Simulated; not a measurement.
# Si8Co4Gd8, a composed functional: a self-consistent calculation at fixed positions

Program: an electronic-structure code (development build), plane waves with its own PAW datasets. The cell is a crystal's, with a point defect. It was generated, and needn't be a real material.

## Input

Lengths are in Å, energies in eV and positions fractional. Keys for the starting density, mixing and convergence are left out.

```yaml
crystal:
  lattice:
    - [5.352068, 6.136453, -0.062326]
    - [5.354406, -2.047462, -0.024916]
    - [-0.327247, -2.0063, -8.484257]
  atoms:
    - { symbol: Si, position: [0.956806, 0.298843, 0.564181] }
    - { symbol: Co, position: [0.442238, 0.820197, 0.558482] }
    - { symbol: Si, position: [0.552667, 0.185364, 0.436493] }
    - { symbol: Si, position: [0.045785, 0.692886, 0.438199] }
    - { symbol: Gd, position: [0.025891, 0.23921, 0.889282] }
    - { symbol: Gd, position: [0.538661, 0.721545, 0.903258] }
    - { symbol: Gd, position: [0.4648, 0.250477, 0.099588] }
    - { symbol: Gd, position: [0.951554, 0.767291, 0.105996] }
    - { symbol: Gd, position: [0.836733, 0.842466, 0.665161] }
    - { symbol: Gd, position: [0.334639, 0.342274, 0.677731] }
    - { symbol: Gd, position: [0.666675, 0.661513, 0.331084] }
    - { symbol: Gd, position: [0.177624, 0.178428, 0.343014] }
    - { symbol: Co, position: [0.813566, 0.098683, 0.368094] }
    - { symbol: Co, position: [0.319468, 0.59018, 0.383252] }
    - { symbol: Si, position: [0.680793, 0.407215, 0.617722] }
    - { symbol: Co, position: [0.174616, 0.905058, 0.625275] }
    - { symbol: Si, position: [0.177654, 0.690032, 0.877021] }
    - { symbol: Si, position: [0.694251, 0.183162, 0.873259] }
    - { symbol: Si, position: [0.312359, 0.811769, 0.119219] }
    - { symbol: Si, position: [0.815376, 0.319764, 0.117378] }
kpoints:
  mp_grid: { grid: [3, 4, 2], shift: [0.5, 0.0, 0.5] }
magnetization:
  spin_polarized: false
scf:
  occupations: { method: fermi_dirac, width: 0.1184 }
  lower_state_search: "off"
hamiltonian:
  pseudopotentials: { kind: paw }
  xc: { exchange: { rpw86: 0.64, slater: 0.36 }, correlation: pbe }
basis:
  ecutwfc: 420
```

## Result

- Free energy: -99604.0085 eV per cell, -4980.2004 eV per atom (its zero depends on the PAW datasets)
- Energy extrapolated to zero smearing: -99600.0302 eV per cell
- Valence electrons: 244
- k-points at the start of the run: 12
- Spin: not polarised

Electrons near each atom are the smooth valence density's integral over a sphere (radii in Å: Si 1.40, Co 1.39, Gd 1.40). The spheres may overlap, only waves up to 11 Å⁻¹ are summed, and the values aren't ionic charges.

| Atom | Electrons |
|---|---|
| Si 1 | 3.72 |
| Co 2 | 16.79 |
| Si 3 | 3.71 |
| Si 4 | 3.64 |
| Gd 5 | 16.01 |
| Gd 6 | 15.95 |
| Gd 7 | 15.93 |
| Gd 8 | 15.95 |
| Gd 9 | 16.04 |
| Gd 10 | 15.99 |
| Gd 11 | 16.01 |
| Gd 12 | 15.99 |
| Co 13 | 16.95 |
| Co 14 | 16.87 |
| Si 15 | 3.70 |
| Co 16 | 16.95 |
| Si 17 | 3.52 |
| Si 18 | 3.58 |
| Si 19 | 3.46 |
| Si 20 | 3.53 |

Long-wave Fourier components of the smooth valence density, as its integral over the cell times exp(-iG·r), in electrons:

| h k l | d, Å | Re | Im |
|---|---|---|---|
| 0 0 1 | 8.495 | -32.1 | -3.30 |
| 1 0 0 | 7.452 | -6.91 | -13.8 |
| 1 0 -1 | 6.344 | -5.81 | 13.3 |
| 1 1 0 | 5.351 | 10.4 | -3.68 |
| 0 1 0 | 5.338 | 14.4 | 16.8 |
| 1 0 1 | 5.072 | 17.8 | 17.0 |
| 0 1 1 | 4.803 | -20.2 | -6.52 |
| 1 1 -1 | 4.595 | -26.2 | 9.07 |
| 1 1 1 | 4.463 | -3.17 | 2.98 |
| 0 1 -1 | 4.281 | -3.70 | -23.1 |
| 0 0 2 | 4.248 | 3.52 | 5.52 |
| 1 0 -2 | 4.103 | 1.16 | -6.11 |
| 2 1 0 | 3.760 | -3.59 | 2.39 |
| 1 -1 0 | 3.745 | 38.0 | 20.9 |

This state isn't known to be the ground state.
